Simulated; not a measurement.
# ScPt, PBEsol: a self-consistent calculation at fixed positions

Program: an electronic-structure code (development build), plane waves with its own PAW datasets. The cell is strained, with displaced atoms. It was generated, and needn't be a real material.

## Input

Lengths are in Å, energies in eV and positions fractional. Keys for the starting density, mixing and convergence are left out.

```yaml
crystal:
  lattice:
    - [3.262113, -0.004824, -0.002208]
    - [-0.004824, 3.273144, -0.00701]
    - [-0.002208, -0.00701, 3.271307]
  atoms:
    - { symbol: Sc, position: [0.471727, 0.483152, 0.585117] }
    - { symbol: Pt, position: [0.982556, 0.008693, 0.021086] }
kpoints:
  mp_grid: { grid: [6, 6, 6], shift: [0.5, 0.0, 0.0] }
magnetization:
  spin_polarized: false
scf:
  occupations: { method: gaussian, width: 0.011 }
  lower_state_search: "off"
hamiltonian:
  pseudopotentials: { kind: paw }
  xc: pbesol
basis:
  ecutwfc: 420
```

## Result

- Free energy: -14497.5270 eV per cell, -7248.7635 eV per atom (its zero depends on the PAW datasets)
- Energy extrapolated to zero smearing: -14497.5269 eV per cell
- Valence electrons: 29
- k-points at the start of the run: 108
- Spin: not polarised

Electrons near each atom are the smooth valence density's integral over a sphere (radii in Å: Sc 1.40, Pt 1.40). The spheres may overlap, only waves up to 11 Å⁻¹ are summed, and the values aren't ionic charges.

| Atom | Electrons |
|---|---|
| Sc 1 | 9.74 |
| Pt 2 | 17.06 |

Long-wave Fourier components of the smooth valence density, as its integral over the cell times exp(-iG·r), in electrons:

| h k l | d, Å | Re | Im |
|---|---|---|---|
| 0 1 0 | 3.273 | 4.99 | -1.38 |
| 0 0 1 | 3.271 | 5.81 | 1.96 |
| 1 0 0 | 3.262 | 5.00 | 0.08 |
| 0 1 -1 | 2.319 | 11.9 | 3.52 |
| 1 -1 0 | 2.314 | 12.7 | 1.66 |
| 1 0 -1 | 2.312 | 11.4 | 5.07 |
| 0 1 1 | 2.309 | 12.2 | -3.50 |
| 1 0 1 | 2.308 | 12.5 | -1.87 |
| 1 1 0 | 2.307 | 12.6 | 1.79 |
| 1 -1 1 | 1.891 | 2.29 | 1.85 |
| 1 1 -1 | 1.889 | 2.97 | -1.68 |
| 1 -1 -1 | 1.887 | 2.31 | -0.49 |
| 1 1 1 | 1.882 | 1.97 | 0.49 |
| 0 2 0 | 1.637 | 6.96 | 0.14 |

This state isn't known to be the ground state.
